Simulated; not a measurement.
# CaZrO3, a composed functional: a self-consistent calculation at fixed positions

Program: an electronic-structure code (development build), plane waves with its own PAW datasets. The cell is a slab in vacuum. It was generated, and needn't be a real material.

## Input

Lengths are in Å, energies in eV and positions fractional. Keys for the starting density, mixing and convergence are left out.

```yaml
crystal:
  lattice:
    - [4.034076, 0.0, 0.0]
    - [-0.014882, -4.069466, 0.0]
    - [0.0, 0.0, 12.428277]
  atoms:
    - { symbol: Ca, position: [0.968434, 0.014324, 0.245232] }
    - { symbol: Zr, position: [0.522934, 0.537647, 0.086402] }
    - { symbol: O, position: [0.53236, 0.986864, 0.074911] }
    - { symbol: O, position: [0.021976, 0.499859, 0.083496] }
    - { symbol: O, position: [0.501731, 0.498124, 0.253665] }
kpoints:
  mp_grid: { grid: [5, 5, 1], shift: [0.0, 0.0, 0.0] }
magnetization:
  spin_polarized: false
scf:
  occupations: { method: fermi_dirac }
  lower_state_search: "off"
hamiltonian:
  pseudopotentials: { kind: paw }
  xc: { exchange: { rpbe: 0.61, b88: 0.39 }, correlation: pbe }
basis:
  ecutwfc: 420
```

## Result

- Free energy: -7727.7533 eV per cell, -1545.5507 eV per atom (its zero depends on the PAW datasets)
- Energy extrapolated to zero smearing: -7727.7533 eV per cell
- Valence electrons: 40
- k-points at the start of the run: 13
- Spin: not polarised

Electrons near each atom are the smooth valence density's integral over a sphere (radii in Å: Ca 1.40, Zr 1.40, O 0.95). The spheres may overlap, only waves up to 11 Å⁻¹ are summed, and the values aren't ionic charges.

| Atom | Electrons |
|---|---|
| Ca 1 | 8.23 |
| Zr 2 | 10.79 |
| O 3 | 5.79 |
| O 4 | 5.75 |
| O 5 | 5.58 |

Long-wave Fourier components of the smooth valence density, as the integral over the cell of the density times exp(-iG·r), in electrons:

| h k l | d, Å | Re | Im |
|---|---|---|---|
| 0 0 1 | 12.428 | 20.5 | -27.0 |
| 0 0 2 | 6.214 | -3.25 | -18.7 |
| 0 0 3 | 4.143 | 0.07 | -6.22 |
| 0 1 0 | 4.069 | -6.06 | 1.58 |
| 1 0 0 | 4.034 | -6.15 | 2.85 |
| 0 1 1 | 3.867 | -5.09 | 4.60 |
| 0 1 -1 | 3.867 | -5.99 | -0.88 |
| 1 0 1 | 3.837 | -3.75 | 3.60 |
| 1 0 -1 | 3.837 | -7.85 | -1.08 |
| 0 1 2 | 3.404 | -1.94 | 6.99 |
| 0 1 -2 | 3.404 | -5.34 | -3.82 |
| 1 0 2 | 3.384 | -3.28 | 4.23 |
| 1 0 -2 | 3.384 | -5.57 | -5.42 |
| 0 0 4 | 3.107 | 3.11 | -13.4 |

This state isn't known to be the ground state.
